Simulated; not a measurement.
# F6CrCs2, r2SCAN: a self-consistent calculation at fixed positions

Program: an electronic-structure code (development build), plane waves with its own PAW datasets. The cell is strained, with displaced atoms. It was generated, and needn't be a real material.

## Input

Lengths are in Å, energies in eV and positions fractional. Keys for the starting density, mixing and convergence are left out.

```yaml
crystal:
  lattice:
    - [0.12003, 4.443764, 4.824068]
    - [4.705897, 0.265116, 4.678981]
    - [4.893417, 4.486197, 0.077597]
  atoms:
    - { symbol: F, position: [0.804356, 0.19499, 0.219755] }
    - { symbol: F, position: [0.219984, 0.827623, 0.186653] }
    - { symbol: F, position: [0.242471, 0.814346, 0.792166] }
    - { symbol: F, position: [0.804241, 0.177286, 0.827845] }
    - { symbol: F, position: [0.157525, 0.2266, 0.82326] }
    - { symbol: F, position: [0.803143, 0.855571, 0.167244] }
    - { symbol: Cr, position: [0.999325, 0.011617, 0.992317] }
    - { symbol: Cs, position: [0.289973, 0.234484, 0.250227] }
    - { symbol: Cs, position: [0.781317, 0.721917, 0.758282] }
kpoints:
  mp_grid: { grid: [4, 4, 4], shift: [0.0, 0.5, 0.5] }
magnetization:
  spin_polarized: false
scf:
  occupations: { method: cold, width: 0.2563 }
  lower_state_search: "off"
hamiltonian:
  pseudopotentials: { kind: paw }
  xc: r2scan
basis:
  ecutwfc: 500
```

## Result

- Free energy: -19619.4016 eV per cell, -2179.9335 eV per atom (its zero depends on the PAW datasets)
- Energy extrapolated to zero smearing: -19619.3326 eV per cell
- Valence electrons: 74
- k-points at the start of the run: 32
- Spin: not polarised

Electrons near each atom are the smooth valence density's integral over a sphere (radii in Å: F 0.96, Cr 1.40, Cs 1.40). The spheres may overlap, only waves up to 11 Å⁻¹ are summed, and the values aren't ionic charges.

| Atom | Electrons |
|---|---|
| F 1 | 6.72 |
| F 2 | 6.74 |
| F 3 | 6.73 |
| F 4 | 6.92 |
| F 5 | 6.78 |
| F 6 | 6.84 |
| Cr 7 | 16.71 |
| Cs 8 | 6.68 |
| Cs 9 | 6.69 |

Long-wave Fourier components of the smooth valence density, as its integral over the cell times exp(-iG·r), in electrons:

| h k l | d, Å | Re | Im |
|---|---|---|---|
| 1 1 1 | 5.479 | 25.3 | -2.54 |
| 0 0 1 | 5.344 | 26.8 | 0.28 |
| 1 0 0 | 5.278 | 23.0 | 0.10 |
| 0 1 0 | 5.056 | 26.7 | -2.41 |
| 0 1 1 | 4.731 | 14.9 | -4.47 |
| 1 1 0 | 4.708 | 17.1 | -2.12 |
| 1 0 1 | 4.321 | 16.6 | 3.81 |
| 1 0 -1 | 3.365 | 11.0 | -1.71 |
| 1 2 1 | 3.309 | 12.1 | 2.44 |
| 1 1 2 | 3.305 | 10.3 | 2.34 |
| 2 1 1 | 3.266 | 9.21 | -4.50 |
| 0 1 -1 | 3.107 | 13.1 | 1.81 |
| 1 -1 0 | 3.087 | 7.91 | 4.25 |
| 1 2 2 | 2.886 | 4.81 | 0.68 |

This state isn't known to be the ground state.
